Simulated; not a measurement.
# K2PtS2, a composed functional: a self-consistent calculation at fixed positions

Program: an electronic-structure code (development build), plane waves with its own PAW datasets. The cell is strained, with displaced atoms. It was generated, and needn't be a real material.

## Input

Lengths are in Å, energies in eV and positions fractional. Keys for the starting density, mixing and convergence are left out.

```yaml
crystal:
  lattice:
    - [-0.05033, 0.003568, 3.702622]
    - [4.775126, -3.581468, 1.78211]
    - [4.811351, 3.5628, -1.913474]
  atoms:
    - { symbol: K, position: [0.537791, 0.667652, 0.71969] }
    - { symbol: K, position: [0.549305, 0.340585, 0.312714] }
    - { symbol: Pt, position: [0.047758, 0.984739, 0.005826] }
    - { symbol: S, position: [0.697251, 0.819992, 0.238362] }
    - { symbol: S, position: [0.364501, 0.209414, 0.805791] }
kpoints:
  mp_grid: { grid: [6, 3, 3], shift: [0.0, 0.5, 0.0] }
magnetization:
  spin_polarized: false
scf:
  occupations: { method: fermi_dirac, width: 0.0405 }
  lower_state_search: "off"
hamiltonian:
  pseudopotentials: { kind: paw }
  xc:
    exchange: { pbe: { weight: 1.0, kappa: 1.287, mu: 0.1216 } }
    correlation: lyp
basis:
  ecutwfc: 420
```

## Result

- Free energy: -17155.8407 eV per cell, -3431.1681 eV per atom (its zero depends on the PAW datasets)
- Energy extrapolated to zero smearing: -17155.8407 eV per cell
- Valence electrons: 48
- k-points at the start of the run: 28
- Spin: not polarised

Electrons near each atom are the smooth valence density's integral over a sphere (radii in Å: K 1.40, Pt 1.40, S 1.32). The spheres may overlap, only waves up to 11 Å⁻¹ are summed, and the values aren't ionic charges.

| Atom | Electrons |
|---|---|
| K 1 | 7.84 |
| K 2 | 7.84 |
| Pt 3 | 17.18 |
| S 4 | 5.49 |
| S 5 | 5.41 |

Long-wave Fourier components of the smooth valence density, as the integral over the cell of the density times exp(-iG·r), in electrons:

| h k l | d, Å | Re | Im |
|---|---|---|---|
| 0 1 0 | 5.740 | 11.2 | 1.38 |
| 0 0 1 | 5.719 | 13.3 | -0.41 |
| 0 1 1 | 4.792 | 14.0 | 0.06 |
| 0 1 -1 | 3.574 | 17.7 | 2.24 |
| 1 0 -1 | 3.485 | 8.30 | -3.39 |
| 1 1 0 | 3.422 | 11.6 | -2.41 |
| 1 0 0 | 3.289 | -2.19 | 0.04 |
| 1 1 -1 | 3.284 | 1.30 | 0.12 |
| 0 2 1 | 2.921 | 21.8 | -0.57 |
| 0 1 2 | 2.912 | 19.3 | -1.96 |
| 0 2 0 | 2.870 | 1.99 | 2.87 |
| 0 0 2 | 2.860 | -1.79 | 2.08 |
| 1 -1 -1 | 2.745 | 13.1 | -4.57 |
| 1 0 -2 | 2.738 | 18.1 | -2.77 |

This state isn't known to be the ground state.
